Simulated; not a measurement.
# Tl2O6N3, PBE: a self-consistent calculation at fixed positions

Program: an electronic-structure code (development build), plane waves with its own PAW datasets. The cell is a known structure type with other elements put in, then strained and with its atoms displaced. It was generated, and needn't be a real material.

## Input

Lengths are in Å, energies in eV and positions fractional. Keys for the starting density, mixing and convergence are left out.

```yaml
crystal:
  lattice:
    - [3.878823, 2.226099, 3.113725]
    - [-3.878818, 2.226291, 3.113581]
    - [0.000169, -4.476332, 3.130769]
  atoms:
    - { symbol: Tl, position: [0.090126, 0.068767, 0.093658] }
    - { symbol: O, position: [0.294653, 0.17008, 0.663328] }
    - { symbol: O, position: [0.65092, 0.294355, 0.157268] }
    - { symbol: O, position: [0.17377, 0.682819, 0.334128] }
    - { symbol: O, position: [0.889313, 0.181354, 0.666665] }
    - { symbol: O, position: [0.694944, 0.917579, 0.191985] }
    - { symbol: O, position: [0.17576, 0.725762, 0.889268] }
    - { symbol: "N", position: [0.087792, 0.137165, 0.611314] }
    - { symbol: "N", position: [0.597006, 0.091567, 0.139312] }
    - { symbol: "N", position: [0.121844, 0.596214, 0.068357] }
    - { symbol: Tl, position: [0.623731, 0.634648, 0.648331] }
kpoints:
  mp_grid: { grid: [4, 4, 4], shift: [0.5, 0.5, 0.5] }
magnetization:
  spin_polarized: false
scf:
  occupations: { method: fermi_dirac }
  lower_state_search: "off"
hamiltonian:
  pseudopotentials: { kind: paw }
  xc: pbe
basis:
  ecutwfc: 420
```

## Result

- Free energy: -27428.5619 eV per cell, -2493.5056 eV per atom (its zero depends on the PAW datasets)
- Energy extrapolated to zero smearing: -27428.5053 eV per cell
- Valence electrons: 77
- k-points at the start of the run: 32
- Spin: not polarised

Electrons near each atom are the smooth valence density's integral over a sphere (radii in Å: Tl 1.40, O 0.95, N 1.02). The spheres may overlap, only waves up to 11 Å⁻¹ are summed, and the values aren't ionic charges.

| Atom | Electrons |
|---|---|
| Tl 1 | 11.34 |
| O 2 | 6.09 |
| O 3 | 6.18 |
| O 4 | 5.51 |
| O 5 | 6.14 |
| O 6 | 6.25 |
| O 7 | 5.97 |
| N 8 | 6.72 |
| N 9 | 6.99 |
| N 10 | 5.39 |
| Tl 11 | 11.09 |

Long-wave Fourier components of the smooth valence density, as its integral over the cell times exp(-iG·r), in electrons:

| h k l | d, Å | Re | Im |
|---|---|---|---|
| 0 0 1 | 5.462 | 6.67 | -1.51 |
| 1 0 0 | 5.449 | 7.32 | -3.16 |
| 0 1 0 | 5.449 | 10.3 | -1.57 |
| 1 -1 0 | 3.879 | 3.49 | 1.66 |
| 0 1 -1 | 3.872 | 5.50 | 6.14 |
| 1 0 -1 | 3.872 | 2.57 | -3.01 |
| 1 0 1 | 3.844 | 7.17 | -3.66 |
| 0 1 1 | 3.843 | 6.74 | -6.28 |
| 1 1 0 | 3.827 | 10.1 | -4.04 |
| 1 -1 1 | 3.163 | -9.40 | 8.85 |
| 1 -1 -1 | 3.163 | -8.62 | -15.1 |
| 1 1 -1 | 3.150 | -11.6 | 11.4 |
| 1 1 1 | 3.119 | 19.8 | 8.22 |
| 0 0 2 | 2.731 | -7.27 | -25.5 |

This state isn't known to be the ground state.
